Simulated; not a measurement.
# YCl6SrCs2, a composed functional: a self-consistent calculation at fixed positions

Program: an electronic-structure code (development build), plane waves with its own PAW datasets. The cell is a known structure type with other elements put in, at an estimated volume. It was generated, and needn't be a real material.

## Input

Lengths are in Å, energies in eV and positions fractional. Keys for the starting density, mixing and convergence are left out.

```yaml
crystal:
  lattice:
    - [0.0, 5.366043, 5.366043]
    - [5.366043, 0.0, 5.366043]
    - [5.366043, 5.366043, 0.0]
  atoms:
    - { symbol: "Y", position: [0.0, 0.0, 0.0] }
    - { symbol: Cl, position: [0.74954, 0.25046, 0.25046] }
    - { symbol: Cl, position: [0.25046, 0.74954, 0.25046] }
    - { symbol: Cl, position: [0.25046, 0.74954, 0.74954] }
    - { symbol: Cl, position: [0.74954, 0.25046, 0.74954] }
    - { symbol: Cl, position: [0.25046, 0.25046, 0.74954] }
    - { symbol: Cl, position: [0.74954, 0.74954, 0.25046] }
    - { symbol: Sr, position: [0.5, 0.5, 0.5] }
    - { symbol: Cs, position: [0.25, 0.25, 0.25] }
    - { symbol: Cs, position: [0.75, 0.75, 0.75] }
kpoints:
  mp_grid: { grid: [3, 3, 3], shift: [0.0, 0.0, 0.0] }
magnetization:
  spin_polarized: false
scf:
  occupations: { method: fermi_dirac }
  lower_state_search: "off"
hamiltonian:
  pseudopotentials: { kind: paw }
  xc: { exchange: { pbe: 0.8, slater: 0.2 }, correlation: lyp }
basis:
  ecutwfc: 420
```

## Result

- Free energy: -25015.3139 eV per cell, -2501.5314 eV per atom (its zero depends on the PAW datasets)
- Energy extrapolated to zero smearing: -25015.2403 eV per cell
- Valence electrons: 81
- k-points at the start of the run: 4
- Spin: not polarised

Electrons near each atom are the smooth valence density's integral over a sphere (radii in Å: Y 1.40, Cl 1.28, Sr 1.40, Cs 1.40). The spheres may overlap, only waves up to 11 Å⁻¹ are summed, and the values aren't ionic charges.

| Atom | Electrons |
|---|---|
| Y 1 | 8.93 |
| Cl 2 | 6.27 |
| Cl 3 | 6.27 |
| Cl 4 | 6.27 |
| Cl 5 | 6.27 |
| Cl 6 | 6.27 |
| Cl 7 | 6.27 |
| Sr 8 | 8.24 |
| Cs 9 | 6.66 |
| Cs 10 | 6.66 |

Long-wave Fourier components of the smooth valence density, as its integral over the cell times exp(-iG·r), in electrons:

| h k l | d, Å | Re | Im |
|---|---|---|---|
| 0 0 1 | 6.196 | 0.75 | 0.00 |
| 0 1 0 | 6.196 | 0.75 | 0.00 |
| 1 0 0 | 6.196 | 0.75 | 0.00 |
| 1 1 1 | 6.196 | 0.75 | 0.00 |
| 0 1 1 | 5.366 | 15.0 | 0.00 |
| 1 0 1 | 5.366 | 15.0 | 0.00 |
| 1 1 0 | 5.366 | 15.0 | 0.00 |
| 0 1 -1 | 3.794 | 11.9 | 0.00 |
| 1 0 -1 | 3.794 | 11.9 | 0.00 |
| 1 1 2 | 3.794 | 11.9 | 0.00 |
| 1 -1 0 | 3.794 | 11.9 | 0.00 |
| 1 2 1 | 3.794 | 11.9 | 0.00 |
| 2 1 1 | 3.794 | 11.9 | 0.00 |
| 0 1 2 | 3.236 | 0.65 | 0.00 |

This state isn't known to be the ground state.
